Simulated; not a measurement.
# Se6Yb2Nd2, a composed functional: a self-consistent calculation at fixed positions

Program: an electronic-structure code (development build), plane waves with its own PAW datasets. The cell is strained, with displaced atoms. It was generated, and needn't be a real material.

## Input

Lengths are in Å, energies in eV and positions fractional. Keys for the starting density, mixing and convergence are left out.

```yaml
crystal:
  lattice:
    - [4.016071, -0.103913, -0.062846]
    - [2.177441, -6.563323, -0.148147]
    - [0.154841, -0.176406, -9.905083]
  atoms:
    - { symbol: Se, position: [0.098123, 0.792916, 0.753009] }
    - { symbol: Se, position: [0.930753, 0.141295, 0.25198] }
    - { symbol: Yb, position: [0.007155, 0.996859, 0.977834] }
    - { symbol: Yb, position: [0.998276, 0.99425, 0.518519] }
    - { symbol: Se, position: [0.396298, 0.310438, 0.951609] }
    - { symbol: Se, position: [0.654367, 0.695742, 0.445564] }
    - { symbol: Se, position: [0.576133, 0.72941, 0.063104] }
    - { symbol: Se, position: [0.416347, 0.282849, 0.581936] }
    - { symbol: Nd, position: [0.763324, 0.473364, 0.72618] }
    - { symbol: Nd, position: [0.219233, 0.490863, 0.281764] }
kpoints:
  mp_grid: { grid: [5, 3, 2], shift: [0.5, 0.0, 0.5] }
magnetization:
  spin_polarized: false
scf:
  occupations: { method: gaussian, width: 0.0117 }
  lower_state_search: "off"
hamiltonian:
  pseudopotentials: { kind: paw }
  xc: { exchange: { pbe: 0.15, b88: 0.85 }, correlation: lyp }
basis:
  ecutwfc: 420
```

## Result

- Free energy: -75203.2913 eV per cell, -7520.3291 eV per atom (its zero depends on the PAW datasets)
- Energy extrapolated to zero smearing: -75203.2897 eV per cell
- Valence electrons: 172
- k-points at the start of the run: 15
- Spin: not polarised

Electrons near each atom are the smooth valence density's integral over a sphere (radii in Å: Se 1.40, Yb 1.40, Nd 1.40). The spheres may overlap, only waves up to 11 Å⁻¹ are summed, and the values aren't ionic charges.

| Atom | Electrons |
|---|---|
| Se 1 | 15.27 |
| Se 2 | 15.07 |
| Yb 3 | 22.18 |
| Yb 4 | 22.18 |
| Se 5 | 15.06 |
| Se 6 | 15.17 |
| Se 7 | 15.06 |
| Se 8 | 15.28 |
| Nd 9 | 11.55 |
| Nd 10 | 11.46 |

Long-wave Fourier components of the smooth valence density, as its integral over the cell times exp(-iG·r), in electrons:

| h k l | d, Å | Re | Im |
|---|---|---|---|
| 0 0 1 | 9.897 | -3.37 | 7.01 |
| 0 1 0 | 6.502 | 18.5 | 1.80 |
| 0 1 1 | 5.522 | 0.88 | -0.25 |
| 0 1 -1 | 5.350 | 6.84 | 0.91 |
| 0 0 2 | 4.949 | 31.5 | -2.34 |
| 0 1 2 | 4.005 | 28.7 | 0.86 |
| 1 1 0 | 3.889 | 38.0 | 4.73 |
| 0 1 -2 | 3.874 | 33.8 | 4.10 |
| 1 0 0 | 3.779 | 21.7 | -0.19 |
| 1 1 1 | 3.669 | -11.3 | 5.36 |
| 1 1 -1 | 3.572 | 18.1 | -8.44 |
| 1 0 1 | 3.552 | 3.62 | -5.82 |
| 1 0 -1 | 3.509 | -11.6 | -7.84 |
| 0 0 3 | 3.299 | 11.9 | 12.5 |

This state isn't known to be the ground state.
